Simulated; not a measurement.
# Y6N2C6, a composed functional: a self-consistent calculation at fixed positions

Program: an electronic-structure code (development build), plane waves with its own PAW datasets. The cell is a known structure type with other elements put in, at an estimated volume. It was generated, and needn't be a real material.

## Input

Lengths are in Å, energies in eV and positions fractional. Keys for the starting density, mixing and convergence are left out.

```yaml
crystal:
  lattice:
    - [6.833415, 0.0, 0.0]
    - [0.0, 3.467188, 0.0]
    - [0.0, 0.0, 9.686086]
  atoms:
    - { symbol: "Y", position: [0.49213, 0.5, 0.19895] }
    - { symbol: "Y", position: [0.00787, 0.5, 0.19895] }
    - { symbol: "Y", position: [0.99213, 0.5, 0.80105] }
    - { symbol: "Y", position: [0.50787, 0.5, 0.80105] }
    - { symbol: "Y", position: [0.25, 0.0, 0.45824] }
    - { symbol: "Y", position: [0.75, 0.0, 0.54176] }
    - { symbol: "N", position: [0.25, 0.0, 0.0068] }
    - { symbol: "N", position: [0.75, 0.0, 0.9932] }
    - { symbol: C, position: [0.4911, 0.5, 0.5655] }
    - { symbol: C, position: [0.0089, 0.5, 0.5655] }
    - { symbol: C, position: [0.9911, 0.5, 0.4345] }
    - { symbol: C, position: [0.5089, 0.5, 0.4345] }
    - { symbol: C, position: [0.25, 0.0, 0.2093] }
    - { symbol: C, position: [0.75, 0.0, 0.7907] }
kpoints:
  mp_grid: { grid: [3, 5, 2], shift: [0.5, 0.0, 0.0] }
magnetization:
  spin_polarized: false
scf:
  occupations: { method: fermi_dirac, width: 0.0883 }
  lower_state_search: "off"
hamiltonian:
  pseudopotentials: { kind: paw }
  xc: { exchange: r2scan, correlation: pbe }
total_charge: -1
basis:
  ecutwfc: 500
```

## Result

- Free energy: -25427.1721 eV per cell, -1816.2266 eV per atom (its zero depends on the PAW datasets)
- Energy extrapolated to zero smearing: -25427.1109 eV per cell
- Valence electrons: 101
- k-points at the start of the run: 12
- Spin: not polarised

Electrons near each atom are the smooth valence density's integral over a sphere (radii in Å: Y 1.40, N 1.02, C 1.06). The spheres may overlap, only waves up to 11 Å⁻¹ are summed, and the values aren't ionic charges.

| Atom | Electrons |
|---|---|
| Y 1 | 9.02 |
| Y 2 | 9.02 |
| Y 3 | 9.02 |
| Y 4 | 9.02 |
| Y 5 | 9.10 |
| Y 6 | 9.10 |
| N 7 | 4.47 |
| N 8 | 4.47 |
| C 9 | 4.46 |
| C 10 | 4.46 |
| C 11 | 4.46 |
| C 12 | 4.46 |
| C 13 | 3.76 |
| C 14 | 3.76 |

Long-wave Fourier components of the smooth valence density, as its integral over the cell times exp(-iG·r), in electrons:

| h k l | d, Å | Re | Im |
|---|---|---|---|
| 0 0 1 | 9.686 | -9.12 | 0.00 |
| 1 0 1 | 5.584 | -13.1 | 0.00 |
| 1 0 -1 | 5.584 | 13.1 | 0.00 |
| 0 0 2 | 4.843 | 0.16 | 0.00 |
| 1 0 2 | 3.951 | 1.82 | 0.00 |
| 1 0 -2 | 3.951 | -1.82 | 0.00 |
| 0 1 0 | 3.467 | -10.1 | 0.00 |
| 2 0 0 | 3.417 | 9.64 | 0.00 |
| 0 1 1 | 3.264 | -0.13 | 0.00 |
| 0 1 -1 | 3.264 | -0.13 | 0.00 |
| 0 0 3 | 3.229 | -25.4 | 0.00 |
| 2 0 1 | 3.222 | 0.16 | 0.00 |
| 2 0 -1 | 3.222 | 0.16 | 0.00 |
| 1 1 1 | 2.946 | -6.68 | 0.00 |

This state isn't known to be the ground state.
